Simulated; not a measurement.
# Se4In2Zn, PBEsol: a self-consistent calculation at fixed positions

Program: an electronic-structure code (development build), plane waves with its own PAW datasets. The cell is disordered. It was generated, and needn't be a real material.

## Input

Lengths are in Å, energies in eV and positions fractional. Keys for the starting density, mixing and convergence are left out.

```yaml
crystal:
  lattice:
    - [5.650174, -1.103218, 0.128773]
    - [-0.598618, 5.65707, 0.15458]
    - [-0.276607, 0.164539, 6.084127]
  atoms:
    - { symbol: Se, position: [0.550058, 0.089245, 0.265685] }
    - { symbol: Se, position: [0.39862, 0.488855, 0.035843] }
    - { symbol: Se, position: [0.162348, 0.623443, 0.559645] }
    - { symbol: Se, position: [0.414406, 0.059091, 0.797966] }
    - { symbol: In, position: [0.057059, 0.104059, 0.417092] }
    - { symbol: Zn, position: [0.669291, 0.645673, 0.61994] }
    - { symbol: In, position: [0.956728, 0.681032, 0.062548] }
kpoints:
  mp_grid: { grid: [3, 4, 3], shift: [0.5, 0.0, 0.5] }
magnetization:
  spin_polarized: false
scf:
  occupations: { method: fermi_dirac, width: 0.0125 }
  lower_state_search: "off"
hamiltonian:
  pseudopotentials: { kind: paw }
  xc: pbesol
basis:
  ecutwfc: 420
```

## Result

- Free energy: -36026.9993 eV per cell, -5146.7142 eV per atom (its zero depends on the PAW datasets)
- Energy extrapolated to zero smearing: -36026.9978 eV per cell
- Valence electrons: 102
- k-points at the start of the run: 19
- Spin: not polarised

Electrons near each atom are the smooth valence density's integral over a sphere (radii in Å: Se 1.40, In 1.40, Zn 1.40). The spheres may overlap, only waves up to 11 Å⁻¹ are summed, and the values aren't ionic charges.

| Atom | Electrons |
|---|---|
| Se 1 | 14.68 |
| Se 2 | 14.68 |
| Se 3 | 14.76 |
| Se 4 | 14.62 |
| In 5 | 11.28 |
| Zn 6 | 10.81 |
| In 7 | 11.27 |

Long-wave Fourier components of the smooth valence density, as the integral over the cell of the density times exp(-iG·r), in electrons:

| h k l | d, Å | Re | Im |
|---|---|---|---|
| 0 0 1 | 6.082 | -3.75 | -0.90 |
| 1 0 0 | 5.505 | -14.1 | -14.8 |
| 0 1 0 | 5.433 | -1.50 | 7.82 |
| 1 -1 0 | 4.596 | -4.99 | -11.7 |
| 0 1 1 | 4.163 | -17.9 | -8.82 |
| 1 0 -1 | 4.103 | -20.1 | 4.07 |
| 1 0 1 | 4.060 | -8.07 | -5.18 |
| 0 1 -1 | 3.949 | 3.36 | 3.35 |
| 1 -1 -1 | 3.765 | -0.76 | -8.83 |
| 1 -1 1 | 3.575 | 10.1 | -7.28 |
| 1 1 0 | 3.402 | -12.0 | 17.1 |
| 0 0 2 | 3.041 | 7.80 | -11.0 |
| 1 1 1 | 3.003 | 9.74 | 5.30 |
| 1 1 -1 | 2.936 | -13.9 | 18.4 |

This state isn't known to be the ground state.
